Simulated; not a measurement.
# Ir5Ce, a composed functional: a self-consistent calculation at fixed positions

Program: an electronic-structure code (development build), plane waves with its own PAW datasets. The cell matches entry 1524079 of the Crystallography Open Database, at 1.010 times its volume per atom.

## Input

Lengths are in Å, energies in eV and positions fractional. Keys for the starting density, mixing and convergence are left out.

```yaml
crystal:
  lattice:
    - [5.298641, 0.0, 0.0]
    - [-2.64932, 4.588761, 0.0]
    - [0.0, 0.0, 4.341635]
  atoms:
    - { symbol: Ir, position: [0.3333, 0.6667, 0.0] }
    - { symbol: Ir, position: [0.6666, 0.3333, 0.0] }
    - { symbol: Ce, position: [0.0, 0.0, 0.0] }
    - { symbol: Ir, position: [0.5, 0.0, 0.5] }
    - { symbol: Ir, position: [0.5, 0.5, 0.5] }
    - { symbol: Ir, position: [0.0, 0.5, 0.5] }
kpoints:
  mp_grid: { grid: [4, 4, 4], shift: [0.0, 0.0, 0.0] }
magnetization:
  spin_polarized: false
scf:
  occupations: { method: fermi_dirac }
  lower_state_search: "off"
hamiltonian:
  pseudopotentials: { kind: paw }
  xc: { exchange: { slater: 0.18, pbe: 0.82 }, correlation: pbe }
basis:
  ecutwfc: 420
```

## Result

- Free energy: -65884.8602 eV per cell, -10980.8100 eV per atom (its zero depends on the PAW datasets)
- Energy extrapolated to zero smearing: -65884.7456 eV per cell
- Valence electrons: 97
- k-points at the start of the run: 21
- Spin: not polarised

Electrons near each atom are the smooth valence density's integral over a sphere (radii in Å: Ir 1.40, Ce 1.40). The spheres may overlap, only waves up to 11 Å⁻¹ are summed, and the values aren't ionic charges.

| Atom | Electrons |
|---|---|
| Ir 1 | 16.13 |
| Ir 2 | 16.13 |
| Ce 3 | 9.31 |
| Ir 4 | 16.16 |
| Ir 5 | 16.17 |
| Ir 6 | 16.17 |

Long-wave Fourier components of the smooth valence density, as its integral over the cell times exp(-iG·r), in electrons:

| h k l | d, Å | Re | Im |
|---|---|---|---|
| 0 1 0 | 4.589 | -19.0 | 0.00 |
| 1 0 0 | 4.589 | -19.0 | 0.00 |
| 1 -1 0 | 4.589 | -19.0 | 0.00 |
| 0 0 1 | 4.342 | -5.56 | 0.00 |
| 0 1 1 | 3.154 | 4.88 | 0.00 |
| 0 1 -1 | 3.154 | 4.88 | 0.00 |
| 1 0 1 | 3.154 | 4.87 | 0.00 |
| 1 0 -1 | 3.154 | 4.87 | 0.00 |
| 1 -1 1 | 3.154 | 4.87 | 0.00 |
| 1 -1 -1 | 3.154 | 4.87 | 0.00 |
| 1 -2 0 | 2.649 | 12.0 | 0.01 |
| 1 1 0 | 2.649 | 12.0 | 0.01 |
| 2 -1 0 | 2.649 | 12.0 | 0.01 |
| 0 2 0 | 2.294 | 16.5 | 0.00 |

This state isn't known to be the ground state.
